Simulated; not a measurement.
# Os2Ga4, PBE: a self-consistent calculation at fixed positions

Program: an electronic-structure code (development build), plane waves with its own PAW datasets. The cell is a known structure type with other elements put in, then strained and with its atoms displaced. It was generated, and needn't be a real material.

## Input

Lengths are in Å, energies in eV and positions fractional. Keys for the starting density, mixing and convergence are left out.

```yaml
crystal:
  lattice:
    - [5.086187, 0.133868, 0.082697]
    - [0.154653, 5.833602, 0.228911]
    - [0.047236, 0.113179, 2.856163]
  atoms:
    - { symbol: Os, position: [0.008455, 0.993616, 0.983269] }
    - { symbol: Os, position: [0.496497, 0.497727, 0.517922] }
    - { symbol: Ga, position: [0.15745, 0.378443, 0.023619] }
    - { symbol: Ga, position: [0.826935, 0.622838, 0.999135] }
    - { symbol: Ga, position: [0.652055, 0.119911, 0.506013] }
    - { symbol: Ga, position: [0.345393, 0.865588, 0.500902] }
kpoints:
  mp_grid: { grid: [4, 3, 6], shift: [0.0, 0.5, 0.0] }
magnetization:
  spin_polarized: false
scf:
  occupations: { method: fermi_dirac }
  lower_state_search: "off"
hamiltonian:
  pseudopotentials: { kind: paw }
  xc: pbe
basis:
  ecutwfc: 420
```

## Result

- Free energy: -37894.8006 eV per cell, -6315.8001 eV per atom (its zero depends on the PAW datasets)
- Energy extrapolated to zero smearing: -37894.7456 eV per cell
- Valence electrons: 84
- k-points at the start of the run: 38
- Spin: not polarised

Electrons near each atom are the smooth valence density's integral over a sphere (radii in Å: Os 1.40, Ga 1.40). The spheres may overlap, only waves up to 11 Å⁻¹ are summed, and the values aren't ionic charges.

| Atom | Electrons |
|---|---|
| Os 1 | 15.38 |
| Os 2 | 15.58 |
| Ga 3 | 12.81 |
| Ga 4 | 12.88 |
| Ga 5 | 12.80 |
| Ga 6 | 13.04 |

Long-wave Fourier components of the smooth valence density, as its integral over the cell times exp(-iG·r), in electrons:

| h k l | d, Å | Re | Im |
|---|---|---|---|
| 0 1 0 | 5.814 | -0.55 | 1.17 |
| 1 0 0 | 5.079 | -1.45 | -0.52 |
| 1 1 0 | 3.925 | 6.97 | -0.42 |
| 1 -1 0 | 3.732 | 6.86 | 0.05 |
| 0 2 0 | 2.907 | 17.9 | 0.91 |
| 0 0 1 | 2.849 | -0.11 | 1.02 |
| 0 1 1 | 2.640 | -8.78 | 1.07 |
| 1 2 0 | 2.580 | 28.4 | 1.81 |
| 2 0 0 | 2.540 | 1.27 | -1.32 |
| 1 0 1 | 2.517 | 31.2 | -0.56 |
| 0 1 -1 | 2.483 | -7.73 | -1.07 |
| 1 -2 0 | 2.470 | -26.6 | -0.63 |
| 1 0 -1 | 2.454 | 32.7 | 1.22 |
| 1 1 1 | 2.393 | -18.1 | 1.47 |

This state isn't known to be the ground state.
